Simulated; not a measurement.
# Ba2WNiO6, a composed functional: a self-consistent calculation at fixed positions

Program: an electronic-structure code (development build), plane waves with its own PAW datasets. The cell is a slab in vacuum. It was generated, and needn't be a real material.

## Input

Lengths are in Å, energies in eV and positions fractional. Keys for the starting density, mixing and convergence are left out.

```yaml
crystal:
  lattice:
    - [8.039924, 0.0, 0.0]
    - [0.015843, -5.685198, 0.0]
    - [0.0, 0.0, 10.616763]
  atoms:
    - { symbol: Ba, position: [0.621574, 0.869594, 0.214329] }
    - { symbol: Ba, position: [0.136152, 0.858702, 0.194756] }
    - { symbol: W, position: [0.360609, 0.367948, 0.199296] }
    - { symbol: Ni, position: [0.876085, 0.362134, 0.196327] }
    - { symbol: O, position: [0.391351, 0.649078, 0.073583] }
    - { symbol: O, position: [0.619257, 0.384947, 0.196947] }
    - { symbol: O, position: [0.882004, 0.630973, 0.070187] }
    - { symbol: O, position: [0.120546, 0.367647, 0.192137] }
    - { symbol: O, position: [0.882177, 0.135901, 0.075313] }
    - { symbol: O, position: [0.368412, 0.149053, 0.074935] }
kpoints:
  mp_grid: { grid: [3, 3, 1], shift: [0.0, 0.0, 0.0] }
magnetization:
  spin_polarized: false
scf:
  occupations: { method: fermi_dirac, width: 0.0791 }
  lower_state_search: "off"
hamiltonian:
  pseudopotentials: { kind: paw }
  xc: { exchange: rpw86, correlation: lda }
basis:
  ecutwfc: 420
```

## Result

- Free energy: -32066.1873 eV per cell, -3206.6187 eV per atom (its zero depends on the PAW datasets)
- Energy extrapolated to zero smearing: -32066.0865 eV per cell
- Valence electrons: 88
- k-points at the start of the run: 5
- Spin: not polarised

Electrons near each atom are the smooth valence density's integral over a sphere (radii in Å: Ba 1.40, W 1.40, Ni 1.38, O 0.95). The spheres may overlap, only waves up to 11 Å⁻¹ are summed, and the values aren't ionic charges.

| Atom | Electrons |
|---|---|
| Ba 1 | 7.33 |
| Ba 2 | 7.37 |
| W 3 | 12.73 |
| Ni 4 | 17.81 |
| O 5 | 5.52 |
| O 6 | 5.60 |
| O 7 | 5.40 |
| O 8 | 5.68 |
| O 9 | 5.46 |
| O 10 | 5.65 |

Long-wave Fourier components of the smooth valence density, as its integral over the cell times exp(-iG·r), in electrons:

| h k l | d, Å | Re | Im |
|---|---|---|---|
| 0 0 1 | 10.617 | 40.6 | -67.3 |
| 1 0 0 | 8.040 | 3.81 | 1.94 |
| 1 0 1 | 6.409 | 4.61 | -3.03 |
| 1 0 -1 | 6.409 | 0.24 | 3.61 |
| 0 1 0 | 5.685 | -17.3 | -18.4 |
| 0 0 2 | 5.308 | -27.5 | -48.6 |
| 0 1 1 | 5.012 | -23.4 | 9.63 |
| 0 1 -1 | 5.012 | 11.1 | -21.9 |
| 1 1 0 | 4.648 | -0.27 | -7.22 |
| 1 -1 0 | 4.636 | -5.18 | 1.96 |
| 1 0 2 | 4.430 | -1.35 | -6.67 |
| 1 0 -2 | 4.430 | -3.21 | 1.27 |
| 1 1 1 | 4.258 | -6.01 | -2.88 |
| 1 1 -1 | 4.258 | 6.78 | -3.27 |

This state isn't known to be the ground state.
